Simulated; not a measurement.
# K4ZnAs2, a composed functional: a self-consistent calculation at fixed positions

Program: an electronic-structure code (development build), plane waves with its own PAW datasets. The cell is disordered. It was generated, and needn't be a real material.

## Input

Lengths are in Å, energies in eV and positions fractional. Keys for the starting density, mixing and convergence are left out.

```yaml
crystal:
  lattice:
    - [6.391467, -0.400755, 0.489127]
    - [-0.739906, 6.931795, 0.435314]
    - [0.699489, -0.603772, 6.017258]
  atoms:
    - { symbol: K, position: [0.818875, 0.878187, 0.067648] }
    - { symbol: K, position: [0.265288, 0.175025, 0.267082] }
    - { symbol: K, position: [0.979357, 0.622689, 0.521016] }
    - { symbol: K, position: [0.306673, 0.624379, 0.951103] }
    - { symbol: Zn, position: [0.502852, 0.576826, 0.421676] }
    - { symbol: As, position: [0.792624, 0.194611, 0.71054] }
    - { symbol: As, position: [0.482528, 0.943272, 0.568761] }
kpoints:
  mp_grid: { grid: [3, 3, 3], shift: [0.0, 0.5, 0.0] }
magnetization:
  spin_polarized: false
scf:
  occupations: { method: cold, width: 0.2431 }
  lower_state_search: "off"
hamiltonian:
  pseudopotentials: { kind: paw }
  xc: { exchange: { pbe: 0.3, slater: 0.7 }, correlation: lda }
basis:
  ecutwfc: 420
```

## Result

- Free energy: -18956.1583 eV per cell, -2708.0226 eV per atom (its zero depends on the PAW datasets)
- Energy extrapolated to zero smearing: -18956.1735 eV per cell
- Valence electrons: 78
- k-points at the start of the run: 14
- Spin: not polarised

Electrons near each atom are the smooth valence density's integral over a sphere (radii in Å: K 1.40, Zn 1.40, As 1.40). The spheres may overlap, only waves up to 11 Å⁻¹ are summed, and the values aren't ionic charges.

| Atom | Electrons |
|---|---|
| K 1 | 7.85 |
| K 2 | 7.85 |
| K 3 | 7.85 |
| K 4 | 7.85 |
| Zn 5 | 11.06 |
| As 6 | 13.79 |
| As 7 | 13.87 |

Long-wave Fourier components of the smooth valence density, as its integral over the cell times exp(-iG·r), in electrons:

| h k l | d, Å | Re | Im |
|---|---|---|---|
| 0 1 0 | 6.891 | 5.97 | 6.09 |
| 1 0 0 | 6.221 | -13.7 | 5.22 |
| 0 0 1 | 5.969 | -19.6 | 6.45 |
| 1 -1 0 | 5.024 | -8.62 | 15.0 |
| 1 0 1 | 4.787 | -0.23 | 0.23 |
| 0 1 -1 | 4.552 | -5.18 | -6.88 |
| 0 1 1 | 4.473 | 6.20 | 5.74 |
| 1 1 0 | 4.296 | 2.75 | 0.84 |
| 1 -1 1 | 4.205 | 2.10 | -23.1 |
| 1 0 -1 | 3.948 | 25.0 | -4.64 |
| 1 1 1 | 3.705 | 6.13 | 22.9 |
| 1 -1 -1 | 3.562 | 18.9 | 29.4 |
| 0 2 0 | 3.445 | 2.18 | -17.3 |
| 1 1 -1 | 3.303 | 8.90 | 2.44 |

This state isn't known to be the ground state.
